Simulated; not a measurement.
# Zr2Be2Sb2, r2SCAN: a self-consistent calculation at fixed positions

Program: an electronic-structure code (development build), plane waves with its own PAW datasets. The cell is a known structure type with other elements put in, at an estimated volume. It was generated, and needn't be a real material.

## Input

Lengths are in Å, energies in eV and positions fractional. Keys for the starting density, mixing and convergence are left out.

```yaml
crystal:
  lattice:
    - [3.540588, 0.0, 0.0]
    - [0.0, 3.540588, 0.0]
    - [0.0, 0.0, 7.855149]
  atoms:
    - { symbol: Zr, position: [0.25, 0.25, 0.24875] }
    - { symbol: Zr, position: [0.75, 0.75, 0.75125] }
    - { symbol: Be, position: [0.75, 0.25, 0.0] }
    - { symbol: Be, position: [0.25, 0.75, 0.0] }
    - { symbol: Sb, position: [0.25, 0.25, 0.61556] }
    - { symbol: Sb, position: [0.75, 0.75, 0.38444] }
kpoints:
  mp_grid: { grid: [5, 5, 3], shift: [0.0, 0.0, 0.0] }
magnetization:
  spin_polarized: false
scf:
  occupations: { method: fermi_dirac }
  lower_state_search: "off"
hamiltonian:
  pseudopotentials: { kind: paw }
  xc: r2scan
basis:
  ecutwfc: 500
```

## Result

- Free energy: -21572.6604 eV per cell, -3595.4434 eV per atom (its zero depends on the PAW datasets)
- Energy extrapolated to zero smearing: -21572.5710 eV per cell
- Valence electrons: 58
- k-points at the start of the run: 12
- Spin: not polarised

Electrons near each atom are the smooth valence density's integral over a sphere (radii in Å: Zr 1.40, Be 1.31, Sb 1.40). The spheres may overlap, only waves up to 11 Å⁻¹ are summed, and the values aren't ionic charges.

| Atom | Electrons |
|---|---|
| Zr 1 | 10.43 |
| Zr 2 | 10.43 |
| Be 3 | 1.84 |
| Be 4 | 1.84 |
| Sb 5 | 13.58 |
| Sb 6 | 13.58 |

Long-wave Fourier components of the smooth valence density, as its integral over the cell times exp(-iG·r), in electrons:

| h k l | d, Å | Re | Im |
|---|---|---|---|
| 0 0 1 | 7.855 | -16.9 | 0.00 |
| 0 0 2 | 3.928 | -11.1 | 0.00 |
| 0 1 1 | 3.228 | -0.34 | 0.00 |
| 0 1 -1 | 3.228 | 0.34 | 0.00 |
| 1 0 1 | 3.228 | -0.34 | 0.00 |
| 1 0 -1 | 3.228 | 0.34 | 0.00 |
| 0 1 2 | 2.630 | -15.7 | 0.00 |
| 0 1 -2 | 2.630 | 15.7 | 0.00 |
| 1 0 2 | 2.630 | -15.7 | 0.00 |
| 1 0 -2 | 2.630 | 15.7 | 0.00 |
| 0 0 3 | 2.618 | 9.67 | 0.00 |
| 1 1 0 | 2.504 | -23.8 | 0.00 |
| 1 -1 0 | 2.504 | 23.8 | 0.00 |
| 1 1 1 | 2.385 | 11.0 | 0.00 |

This state isn't known to be the ground state.
